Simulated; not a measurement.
# MgH, r2SCAN: a self-consistent calculation at fixed positions

Program: an electronic-structure code (development build), plane waves with its own PAW datasets. The system is an isolated atom, molecule or cluster in a periodic box.

## Input

Lengths are in Å, energies in eV and positions fractional. Keys for the starting density, mixing and convergence are left out.

```yaml
crystal:
  lattice:
    - [10.731428, 0.0, 0.0]
    - [0.0, 11.453814, 0.0]
    - [0.0, 0.0, 12.952027]
  atoms:
    - { symbol: Mg, position: [0.957326, 0.223331, 0.083306] }
    - { symbol: H, position: [0.895597, 0.340913, 0.211034] }
kpoints:
  mp_grid: { grid: [1, 1, 1], shift: [0.0, 0.0, 0.0] }
magnetization:
  spin_polarized: false
scf:
  occupations: { method: fermi_dirac }
  lower_state_search: "off"
hamiltonian:
  pseudopotentials: { kind: paw }
  xc: r2scan
basis:
  ecutwfc: 500
```

## Result

- Free energy: -1939.0877 eV per cell, -969.5438 eV per atom (its zero depends on the PAW datasets)
- Energy extrapolated to zero smearing: -1939.0184 eV per cell
- Valence electrons: 11
- k-points at the start of the run: 1
- Spin: not polarised

Electrons near each atom are the smooth valence density's integral over a sphere (radii in Å: Mg 1.40, H 0.66). The spheres may overlap, only waves up to 11 Å⁻¹ are summed, and the values aren't ionic charges.

| Atom | Electrons |
|---|---|
| Mg 1 | 8.60 |
| H 2 | 0.53 |

Long-wave Fourier components of the smooth valence density, as its integral over the cell times exp(-iG·r), in electrons:

| h k l | d, Å | Re | Im |
|---|---|---|---|
| 0 0 1 | 12.952 | 8.50 | -5.88 |
| 0 1 0 | 11.454 | 0.93 | -10.3 |
| 1 0 0 | 10.731 | 9.99 | 3.20 |
| 0 1 1 | 8.580 | -4.24 | -8.15 |
| 0 1 -1 | 8.580 | 6.65 | -7.94 |
| 1 0 1 | 8.264 | 9.76 | -3.02 |
| 1 0 -1 | 8.264 | 5.95 | 7.51 |
| 1 1 0 | 7.831 | 3.94 | -9.38 |
| 1 -1 0 | 7.831 | -1.97 | 9.39 |
| 1 1 1 | 6.702 | -1.81 | -9.18 |
| 1 1 -1 | 6.702 | 8.37 | -5.29 |
| 1 -1 1 | 6.702 | 3.77 | 9.22 |
| 1 -1 -1 | 6.702 | -5.71 | 6.20 |
| 0 0 2 | 6.476 | 3.43 | -8.09 |

This state isn't known to be the ground state.
